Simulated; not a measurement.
# B4COCl6, r2SCAN: a self-consistent calculation at fixed positions

Program: an electronic-structure code (development build), plane waves with its own PAW datasets. The cell is strained, with displaced atoms. It was generated, and needn't be a real material.

## Input

Lengths are in Å, energies in eV and positions fractional. Keys for the starting density, mixing and convergence are left out.

```yaml
crystal:
  lattice:
    - [5.699536, 3.35317, 2.503469]
    - [-5.728086, 3.314222, 2.61599]
    - [-0.048005, -6.593646, 2.465858]
  atoms:
    - { symbol: B, position: [0.300239, 0.296235, 0.298989] }
    - { symbol: B, position: [0.323163, 0.32023, 0.065613] }
    - { symbol: B, position: [0.073787, 0.321613, 0.327024] }
    - { symbol: B, position: [0.320811, 0.063383, 0.320399] }
    - { symbol: C, position: [0.499654, 0.502828, 0.505045] }
    - { symbol: O, position: [0.650414, 0.645399, 0.646044] }
    - { symbol: Cl, position: [0.115961, 0.122525, 0.801186] }
    - { symbol: Cl, position: [0.8011, 0.122174, 0.119947] }
    - { symbol: Cl, position: [0.116214, 0.79625, 0.118754] }
    - { symbol: Cl, position: [0.539185, 0.534526, 0.079512] }
    - { symbol: Cl, position: [0.077359, 0.54041, 0.539213] }
    - { symbol: Cl, position: [0.53638, 0.078842, 0.532947] }
kpoints:
  mp_grid: { grid: [3, 3, 3], shift: [0.5, 0.5, 0.5] }
magnetization:
  spin_polarized: false
scf:
  occupations: { method: cold, width: 0.091 }
  lower_state_search: "off"
hamiltonian:
  pseudopotentials: { kind: paw }
  xc: r2scan
total_charge: -1
basis:
  ecutwfc: 500
```

## Result

- Free energy: -7950.3897 eV per cell, -662.5325 eV per atom (its zero depends on the PAW datasets)
- Energy extrapolated to zero smearing: -7950.3786 eV per cell
- Valence electrons: 65
- k-points at the start of the run: 14
- Spin: not polarised

Electrons near each atom are the smooth valence density's integral over a sphere (radii in Å: B 1.15, C 1.06, O 0.95, Cl 1.28). The spheres may overlap, only waves up to 11 Å⁻¹ are summed, and the values aren't ionic charges.

| Atom | Electrons |
|---|---|
| B 1 | 3.63 |
| B 2 | 3.34 |
| B 3 | 3.23 |
| B 4 | 3.41 |
| C 5 | 5.21 |
| O 6 | 6.10 |
| Cl 7 | 6.41 |
| Cl 8 | 6.37 |
| Cl 9 | 6.38 |
| Cl 10 | 6.39 |
| Cl 11 | 6.36 |
| Cl 12 | 6.44 |

Long-wave Fourier components of the smooth valence density, as its integral over the cell times exp(-iG·r), in electrons:

| h k l | d, Å | Re | Im |
|---|---|---|---|
| 0 1 0 | 6.093 | -3.37 | -5.89 |
| 1 0 0 | 6.005 | -2.86 | -5.57 |
| 0 0 1 | 5.971 | -3.17 | -5.79 |
| 1 0 -1 | 5.744 | 9.07 | -0.23 |
| 1 -1 0 | 5.713 | 8.88 | -0.38 |
| 0 1 -1 | 5.709 | 8.84 | 0.10 |
| 1 1 -1 | 4.190 | 7.35 | 4.30 |
| 1 -1 -1 | 4.170 | 7.55 | -4.36 |
| 1 -1 1 | 4.087 | 6.90 | 4.41 |
| 1 1 0 | 3.565 | 1.40 | -0.49 |
| 0 1 1 | 3.551 | 1.35 | -1.06 |
| 1 0 1 | 3.508 | 1.53 | -0.35 |
| 0 2 -1 | 3.387 | -14.7 | 1.97 |
| 1 -2 0 | 3.382 | -15.0 | -1.17 |

This state isn't known to be the ground state.
